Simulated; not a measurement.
# Cl8F24, r2SCAN: a self-consistent calculation at fixed positions

Program: an electronic-structure code (development build), plane waves with its own PAW datasets. The cell is strained, with displaced atoms. It was generated, and needn't be a real material.

## Input

Lengths are in Å, energies in eV and positions fractional. Keys for the starting density, mixing and convergence are left out.

```yaml
crystal:
  lattice:
    - [9.13075, -0.013666, -0.000528]
    - [-0.009707, 6.26951, 4.653643]
    - [0.009165, -6.284833, 4.674289]
  atoms:
    - { symbol: Cl, position: [0.160783, 0.306707, 0.06358] }
    - { symbol: Cl, position: [0.159484, 0.818213, 0.567858] }
    - { symbol: Cl, position: [0.338065, 0.815986, 0.080203] }
    - { symbol: Cl, position: [0.337486, 0.311977, 0.571398] }
    - { symbol: Cl, position: [0.641673, 0.675368, 0.42637] }
    - { symbol: Cl, position: [0.651437, 0.185676, 0.938812] }
    - { symbol: Cl, position: [0.840061, 0.16829, 0.421293] }
    - { symbol: Cl, position: [0.858384, 0.690637, 0.925945] }
    - { symbol: F, position: [0.059379, 0.683404, 0.441137] }
    - { symbol: F, position: [0.043385, 0.179263, 0.897762] }
    - { symbol: F, position: [0.462644, 0.177107, 0.425755] }
    - { symbol: F, position: [0.452337, 0.660612, 0.907813] }
    - { symbol: F, position: [0.535904, 0.33831, 0.073151] }
    - { symbol: F, position: [0.536559, 0.839579, 0.563665] }
    - { symbol: F, position: [0.939311, 0.841761, 0.081661] }
    - { symbol: F, position: [0.960089, 0.303344, 0.569051] }
    - { symbol: F, position: [0.14721, 0.942555, 0.408763] }
    - { symbol: F, position: [0.154092, 0.44166, 0.906564] }
    - { symbol: F, position: [0.341374, 0.662255, 0.197254] }
    - { symbol: F, position: [0.341961, 0.172757, 0.693198] }
    - { symbol: F, position: [0.642497, 0.038389, 0.093041] }
    - { symbol: F, position: [0.656653, 0.557561, 0.583724] }
    - { symbol: F, position: [0.855997, 0.332431, 0.304988] }
    - { symbol: F, position: [0.843751, 0.83334, 0.802658] }
    - { symbol: F, position: [0.843422, 0.562021, 0.086429] }
    - { symbol: F, position: [0.847228, 0.05418, 0.587973] }
    - { symbol: F, position: [0.652749, 0.85199, 0.309636] }
    - { symbol: F, position: [0.6469, 0.338905, 0.789556] }
    - { symbol: F, position: [0.350419, 0.456331, 0.40444] }
    - { symbol: F, position: [0.344968, 0.956377, 0.911847] }
    - { symbol: F, position: [0.157925, 0.15901, 0.201931] }
    - { symbol: F, position: [0.151316, 0.683399, 0.69671] }
kpoints:
  mp_grid: { grid: [2, 3, 3], shift: [0.0, 0.5, 0.0] }
magnetization:
  spin_polarized: false
scf:
  occupations: { method: cold, width: 0.0473 }
  lower_state_search: "off"
hamiltonian:
  pseudopotentials: { kind: paw }
  xc: r2scan
basis:
  ecutwfc: 500
```

## Result

- Free energy: -28050.4258 eV per cell, -876.5758 eV per atom (its zero depends on the PAW datasets)
- Energy extrapolated to zero smearing: -28050.4258 eV per cell
- Valence electrons: 224
- k-points at the start of the run: 10
- Spin: not polarised

Electrons near each atom are the smooth valence density's integral over a sphere (radii in Å: Cl 1.28, F 0.96). The spheres may overlap, only waves up to 11 Å⁻¹ are summed, and the values aren't ionic charges.

| Atom | Electrons |
|---|---|
| Cl 1 | 6.35 |
| Cl 2 | 7.44 |
| Cl 3 | 6.27 |
| Cl 4 | 6.60 |
| Cl 5 | 6.50 |
| Cl 6 | 6.25 |
| Cl 7 | 6.53 |
| Cl 8 | 6.98 |
| F 9 | 6.84 |
| F 10 | 6.58 |
| F 11 | 6.60 |
| F 12 | 6.52 |
| F 13 | 6.61 |
| F 14 | 6.62 |
| F 15 | 6.72 |
| F 16 | 6.63 |
| F 17 | 6.68 |
| F 18 | 6.63 |
| F 19 | 6.66 |
| F 20 | 6.72 |
| F 21 | 6.58 |
| F 22 | 6.65 |
| F 23 | 6.65 |
| F 24 | 6.72 |
| F 25 | 6.65 |
| F 26 | 6.66 |
| F 27 | 6.63 |
| F 28 | 6.58 |
| F 29 | 6.60 |
| F 30 | 6.59 |
| F 31 | 6.62 |
| F 32 | 6.75 |

Long-wave Fourier components of the smooth valence density, as its integral over the cell times exp(-iG·r), in electrons:

| h k l | d, Å | Re | Im |
|---|---|---|---|
| 1 0 0 | 9.131 | -0.75 | -2.30 |
| 0 0 1 | 7.499 | -2.78 | 0.34 |
| 0 1 0 | 7.476 | 3.36 | -0.02 |
| 0 1 -1 | 6.277 | -3.06 | 1.43 |
| 1 0 1 | 5.800 | 0.80 | 2.11 |
| 1 0 -1 | 5.790 | -1.29 | -1.77 |
| 1 -1 0 | 5.790 | 3.33 | 1.21 |
| 1 1 0 | 5.779 | 2.20 | 1.82 |
| 1 -1 1 | 5.180 | 5.03 | -0.31 |
| 1 1 -1 | 5.165 | -3.84 | 1.47 |
| 0 1 1 | 4.664 | -0.81 | -1.61 |
| 2 0 0 | 4.565 | -6.21 | -0.18 |
| 1 -1 -1 | 4.154 | -11.6 | -2.88 |
| 1 1 1 | 4.153 | -15.1 | 0.90 |

This state isn't known to be the ground state.
